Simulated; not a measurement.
# Mn2Sr2Bi4W, a composed functional: a self-consistent calculation at fixed positions

Program: an electronic-structure code (development build), plane waves with its own PAW datasets. The cell is a crystal's, with a point defect. It was generated, and needn't be a real material.

## Input

Lengths are in Å, energies in eV and positions fractional. Keys for the starting density, mixing and convergence are left out.

```yaml
crystal:
  lattice:
    - [0.012241, 4.887073, -0.017886]
    - [4.834692, 0.012241, 0.098026]
    - [2.175941, 2.494821, -12.106209]
  atoms:
    - { symbol: Mn, position: [0.746976, 0.232076, 0.499607] }
    - { symbol: Mn, position: [0.273474, 0.744625, 0.50407] }
    - { symbol: Sr, position: [0.088496, 0.094678, 0.763992] }
    - { symbol: Sr, position: [0.901869, 0.892587, 0.232159] }
    - { symbol: Bi, position: [0.31838, 0.329877, 0.353966] }
    - { symbol: Bi, position: [0.626301, 0.676904, 0.659839] }
    - { symbol: Bi, position: [0.540969, 0.99953, 0.993404] }
    - { symbol: Bi, position: [0.972108, 0.520388, 0.020322] }
    - { symbol: W, position: [0.478189, 0.586365, 0.869337] }
kpoints:
  mp_grid: { grid: [4, 4, 2], shift: [0.0, 0.5, 0.0] }
magnetization:
  spin_polarized: false
scf:
  occupations: { method: fermi_dirac }
  lower_state_search: "off"
hamiltonian:
  pseudopotentials: { kind: paw }
  xc: { exchange: r2scan, correlation: pbe }
basis:
  ecutwfc: 500
```

## Result

- Free energy: -74940.4718 eV per cell, -8326.7191 eV per atom (its zero depends on the PAW datasets)
- Energy extrapolated to zero smearing: -74940.2860 eV per cell
- Valence electrons: 124
- k-points at the start of the run: 16
- Spin: not polarised

Electrons near each atom are the smooth valence density's integral over a sphere (radii in Å: Mn 1.40, Sr 1.40, Bi 1.40, W 1.40). The spheres may overlap, only waves up to 11 Å⁻¹ are summed, and the values aren't ionic charges.

| Atom | Electrons |
|---|---|
| Mn 1 | 13.84 |
| Mn 2 | 13.87 |
| Sr 3 | 7.98 |
| Sr 4 | 7.93 |
| Bi 5 | 12.85 |
| Bi 6 | 13.02 |
| Bi 7 | 12.92 |
| Bi 8 | 12.90 |
| W 9 | 12.34 |

Long-wave Fourier components of the smooth valence density, as its integral over the cell times exp(-iG·r), in electrons:

| h k l | d, Å | Re | Im |
|---|---|---|---|
| 0 0 1 | 12.139 | -6.09 | 9.69 |
| 0 0 2 | 6.069 | 27.0 | 9.50 |
| 1 0 1 | 4.798 | -2.61 | -6.59 |
| 1 0 0 | 4.784 | -13.9 | 1.56 |
| 0 1 0 | 4.776 | -7.51 | 7.72 |
| 0 1 1 | 4.702 | -12.6 | 1.61 |
| 0 1 -1 | 4.225 | 12.0 | 9.42 |
| 1 0 2 | 4.197 | 11.1 | -7.03 |
| 1 0 -1 | 4.169 | 8.75 | 16.7 |
| 0 1 2 | 4.076 | 10.2 | -6.48 |
| 0 0 3 | 4.046 | 4.27 | 1.45 |
| 0 1 -2 | 3.497 | -16.8 | 4.16 |
| 1 0 3 | 3.457 | -11.9 | -6.52 |
| 1 1 1 | 3.445 | -4.19 | 8.98 |

This state isn't known to be the ground state.
